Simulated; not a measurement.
# O2, PBEsol: a self-consistent calculation at fixed positions

Program: an electronic-structure code (development build), plane waves with its own PAW datasets. The system is an isolated atom, molecule or cluster in a periodic box.

## Input

Lengths are in Å, energies in eV and positions fractional. Keys for the starting density, mixing and convergence are left out.

```yaml
crystal:
  lattice:
    - [11.030845, 0.0, 0.0]
    - [0.0, 10.478385, 0.0]
    - [0.0, 0.0, 8.782983]
  atoms:
    - { symbol: O, position: [0.908977, 0.976032, 0.73615] }
    - { symbol: O, position: [0.84445, 0.106894, 0.765176] }
kpoints:
  mp_grid: { grid: [1, 1, 1], shift: [0.0, 0.0, 0.0] }
magnetization:
  spin_polarized: false
scf:
  occupations: { method: fermi_dirac, width: 0.0847 }
  lower_state_search: "off"
hamiltonian:
  pseudopotentials: { kind: paw }
  xc: pbesol
basis:
  ecutwfc: 420
```

## Result

- Free energy: -1113.4512 eV per cell, -556.7256 eV per atom (its zero depends on the PAW datasets)
- Energy extrapolated to zero smearing: -1113.3338 eV per cell
- Valence electrons: 12
- k-points at the start of the run: 1
- Spin: not polarised

Electrons near each atom are the smooth valence density's integral over a sphere (radii in Å: O 0.95). The spheres may overlap, only waves up to 11 Å⁻¹ are summed, and the values aren't ionic charges.

| Atom | Electrons |
|---|---|
| O 1 | 5.19 |
| O 2 | 5.19 |

Long-wave Fourier components of the smooth valence density, as its integral over the cell times exp(-iG·r), in electrons:

| h k l | d, Å | Re | Im |
|---|---|---|---|
| 1 0 0 | 11.031 | 8.16 | 7.99 |
| 0 1 0 | 10.478 | 10.3 | -2.75 |
| 0 0 1 | 8.783 | 0.05 | 11.4 |
| 1 1 0 | 7.597 | 9.62 | 5.43 |
| 1 -1 0 | 7.597 | 4.72 | 7.96 |
| 1 0 1 | 6.871 | -7.70 | 7.94 |
| 1 0 -1 | 6.871 | 7.49 | -7.59 |
| 0 1 1 | 6.731 | 2.55 | 9.41 |
| 0 1 -1 | 6.731 | -2.67 | -10.2 |
| 1 1 1 | 5.746 | -5.03 | 9.00 |
| 1 1 -1 | 5.746 | 5.30 | -9.30 |
| 1 -1 1 | 5.746 | -8.04 | 4.82 |
| 1 -1 -1 | 5.746 | 7.11 | -4.18 |
| 2 0 0 | 5.515 | 0.21 | 9.83 |

This state isn't known to be the ground state.
